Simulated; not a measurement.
# RuTb, PBE: a self-consistent calculation at fixed positions

Program: an electronic-structure code (development build), plane waves with its own PAW datasets. The cell is a known structure type with other elements put in, then strained and with its atoms displaced. It was generated, and needn't be a real material.

## Input

Lengths are in Å, energies in eV and positions fractional. Keys for the starting density, mixing and convergence are left out.

```yaml
crystal:
  lattice:
    - [3.454263, -0.030473, 0.016196]
    - [-0.030473, 3.435995, 0.007801]
    - [0.016196, 0.007801, 3.492556]
  atoms:
    - { symbol: Ru, position: [0.008524, 0.010194, 0.111518] }
    - { symbol: Tb, position: [0.485424, 0.513822, 0.552914] }
kpoints:
  mp_grid: { grid: [5, 5, 5], shift: [0.0, 0.0, 0.5] }
magnetization:
  spin_polarized: false
scf:
  occupations: { method: fermi_dirac }
  lower_state_search: "off"
hamiltonian:
  pseudopotentials: { kind: paw }
  xc: pbe
basis:
  ecutwfc: 420
```

## Result

- Free energy: -15817.5967 eV per cell, -7908.7983 eV per atom (its zero depends on the PAW datasets)
- Energy extrapolated to zero smearing: -15817.2388 eV per cell
- Valence electrons: 35
- k-points at the start of the run: 63
- Spin: not polarised

Electrons near each atom are the smooth valence density's integral over a sphere (radii in Å: Ru 1.40, Tb 1.40). The spheres may overlap, only waves up to 11 Å⁻¹ are summed, and the values aren't ionic charges.

| Atom | Electrons |
|---|---|
| Ru 1 | 15.00 |
| Tb 2 | 17.02 |

Long-wave Fourier components of the smooth valence density, as its integral over the cell times exp(-iG·r), in electrons:

| h k l | d, Å | Re | Im |
|---|---|---|---|
| 0 0 1 | 3.492 | -3.87 | -2.88 |
| 1 0 0 | 3.454 | -1.95 | -1.77 |
| 0 1 0 | 3.436 | -1.96 | 0.42 |
| 1 0 1 | 2.467 | 15.2 | -7.70 |
| 1 -1 0 | 2.458 | 17.4 | 1.81 |
| 0 1 1 | 2.455 | 14.5 | -9.35 |
| 1 0 -1 | 2.444 | 15.0 | 8.65 |
| 0 1 -1 | 2.443 | 15.6 | 6.96 |
| 1 1 0 | 2.414 | 17.1 | -0.85 |
| 1 -1 1 | 2.013 | -3.18 | -2.51 |
| 1 -1 -1 | 2.007 | -2.36 | 0.00 |
| 1 1 1 | 1.995 | -3.34 | -1.71 |
| 1 1 -1 | 1.977 | -2.44 | 0.60 |
| 0 0 2 | 1.746 | 5.65 | -8.23 |

This state isn't known to be the ground state.
